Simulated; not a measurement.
# Re3Co4B4, a composed functional: a self-consistent calculation at fixed positions

Program: an electronic-structure code (development build), plane waves with its own PAW datasets. The cell is a crystal's, with a point defect. It was generated, and needn't be a real material.

## Input

Lengths are in Å, energies in eV and positions fractional. Keys for the starting density, mixing and convergence are left out.

```yaml
crystal:
  lattice:
    - [5.444823, 0.048554, -0.002977]
    - [0.02769, 3.219433, 0.002441]
    - [-0.003455, 0.004966, 6.52742]
  atoms:
    - { symbol: Re, position: [0.027916, 0.257497, 0.166438] }
    - { symbol: Re, position: [0.51305, 0.25144, 0.293183] }
    - { symbol: Re, position: [0.971504, 0.728798, 0.84807] }
    - { symbol: Co, position: [0.12676, 0.246986, 0.568232] }
    - { symbol: Co, position: [0.335074, 0.78143, 0.073904] }
    - { symbol: Co, position: [0.661414, 0.276452, 0.927106] }
    - { symbol: Co, position: [0.888492, 0.640429, 0.465283] }
    - { symbol: B, position: [0.735474, 0.208192, 0.645095] }
    - { symbol: B, position: [0.720341, 0.677056, 0.073399] }
    - { symbol: B, position: [0.254548, 0.242106, 0.864678] }
    - { symbol: B, position: [0.227058, 0.783056, 0.369752] }
kpoints:
  mp_grid: { grid: [4, 6, 3], shift: [0.5, 0.5, 0.0] }
magnetization:
  spin_polarized: false
scf:
  occupations: { method: fermi_dirac }
  lower_state_search: "off"
hamiltonian:
  pseudopotentials: { kind: paw }
  xc:
    exchange: { pbe: { weight: 1.0, kappa: 1.201, mu: 0.2239 } }
    correlation: pbe
basis:
  ecutwfc: 420
```

## Result

- Free energy: -53797.4401 eV per cell, -4890.6764 eV per atom (its zero depends on the PAW datasets)
- Energy extrapolated to zero smearing: -53797.2918 eV per cell
- Valence electrons: 125
- k-points at the start of the run: 36
- Spin: not polarised

Electrons near each atom are the smooth valence density's integral over a sphere (radii in Å: Re 1.40, Co 1.39, B 1.15). The spheres may overlap, only waves up to 11 Å⁻¹ are summed, and the values aren't ionic charges.

| Atom | Electrons |
|---|---|
| Re 1 | 14.26 |
| Re 2 | 13.93 |
| Re 3 | 14.41 |
| Co 4 | 17.90 |
| Co 5 | 18.18 |
| Co 6 | 18.28 |
| Co 7 | 17.96 |
| B 8 | 2.97 |
| B 9 | 3.99 |
| B 10 | 3.10 |
| B 11 | 3.29 |

Long-wave Fourier components of the smooth valence density, as its integral over the cell times exp(-iG·r), in electrons:

| h k l | d, Å | Re | Im |
|---|---|---|---|
| 0 0 1 | 6.527 | 9.74 | -9.14 |
| 1 0 0 | 5.444 | 18.0 | -0.24 |
| 1 0 -1 | 4.183 | -11.7 | -10.5 |
| 1 0 1 | 4.179 | -27.0 | 12.0 |
| 0 0 2 | 3.264 | 21.6 | 1.10 |
| 0 1 0 | 3.219 | -9.31 | -12.0 |
| 0 1 1 | 2.889 | 6.71 | 4.24 |
| 0 1 -1 | 2.885 | 5.52 | 4.84 |
| 1 0 -2 | 2.801 | 31.3 | 7.34 |
| 1 0 2 | 2.798 | -18.0 | -3.54 |
| 1 1 0 | 2.792 | -3.33 | -3.24 |
| 1 -1 0 | 2.750 | -10.7 | -15.9 |
| 2 0 0 | 2.722 | 7.16 | -2.45 |
| 1 1 1 | 2.568 | 24.2 | -1.07 |

This state isn't known to be the ground state.
